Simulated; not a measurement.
# Ce4Yb4Au4, a composed functional: a self-consistent calculation at fixed positions

Program: an electronic-structure code (development build), plane waves with its own PAW datasets. The cell is a known structure type with other elements put in, at an estimated volume. It was generated, and needn't be a real material.

## Input

Lengths are in Å, energies in eV and positions fractional. Keys for the starting density, mixing and convergence are left out.

```yaml
crystal:
  lattice:
    - [4.550104, 0.0, 0.0]
    - [-2.275047, 3.940509, 0.0]
    - [0.0, 0.0, 16.404331]
  atoms:
    - { symbol: Ce, position: [0.0, 0.0, 0.0] }
    - { symbol: Ce, position: [0.0, 0.0, 0.5] }
    - { symbol: Yb, position: [0.33333, 0.66667, 0.11244] }
    - { symbol: Yb, position: [0.66667, 0.33333, 0.61244] }
    - { symbol: Yb, position: [0.33333, 0.66667, 0.38756] }
    - { symbol: Yb, position: [0.66667, 0.33333, 0.88756] }
    - { symbol: Au, position: [0.66667, 0.33333, 0.15846] }
    - { symbol: Au, position: [0.33333, 0.66667, 0.65846] }
    - { symbol: Au, position: [0.66667, 0.33333, 0.34154] }
    - { symbol: Au, position: [0.33333, 0.66667, 0.84154] }
    - { symbol: Ce, position: [0.0, 0.0, 0.25] }
    - { symbol: Ce, position: [0.0, 0.0, 0.75] }
kpoints:
  mp_grid: { grid: [5, 5, 2], shift: [0.0, 0.0, 0.5] }
magnetization:
  spin_polarized: false
scf:
  occupations: { method: fermi_dirac, width: 0.0182 }
  lower_state_search: "off"
hamiltonian:
  pseudopotentials: { kind: paw }
  xc: { exchange: { slater: 0.25, rpw86: 0.75 }, correlation: pbe }
basis:
  ecutwfc: 420
```

## Result

- Free energy: -133763.5260 eV per cell, -11146.9605 eV per atom (its zero depends on the PAW datasets)
- Energy extrapolated to zero smearing: -133763.5064 eV per cell
- Valence electrons: 220
- k-points at the start of the run: 5
- Spin: not polarised

Electrons near each atom are the smooth valence density's integral over a sphere (radii in Å: Ce 1.40, Yb 1.40, Au 1.40). The spheres may overlap, only waves up to 11 Å⁻¹ are summed, and the values aren't ionic charges.

| Atom | Electrons |
|---|---|
| Ce 1 | 9.42 |
| Ce 2 | 9.42 |
| Yb 3 | 22.32 |
| Yb 4 | 22.32 |
| Yb 5 | 22.32 |
| Yb 6 | 22.32 |
| Au 7 | 18.05 |
| Au 8 | 18.05 |
| Au 9 | 18.05 |
| Au 10 | 18.05 |
| Ce 11 | 9.42 |
| Ce 12 | 9.42 |

Long-wave Fourier components of the smooth valence density, as its integral over the cell times exp(-iG·r), in electrons:

| h k l | d, Å | Re | Im |
|---|---|---|---|
| 0 0 2 | 8.202 | -14.8 | 0.00 |
| 0 0 4 | 4.101 | -83.9 | 0.00 |
| 0 1 0 | 3.941 | -39.5 | 0.00 |
| 1 0 0 | 3.941 | -39.5 | 0.00 |
| 1 -1 0 | 3.941 | -39.5 | 0.00 |
| 0 1 1 | 3.832 | 1.15 | 0.00 |
| 0 1 -1 | 3.832 | -1.15 | 0.00 |
| 1 -1 1 | 3.832 | 1.15 | 0.00 |
| 1 -1 -1 | 3.832 | -1.15 | 0.00 |
| 1 0 1 | 3.832 | -1.15 | 0.00 |
| 1 0 -1 | 3.832 | 1.15 | 0.00 |
| 0 1 2 | 3.552 | 5.14 | 0.00 |
| 0 1 -2 | 3.552 | 5.14 | 0.00 |
| 1 -1 2 | 3.552 | 5.14 | 0.00 |

This state isn't known to be the ground state.
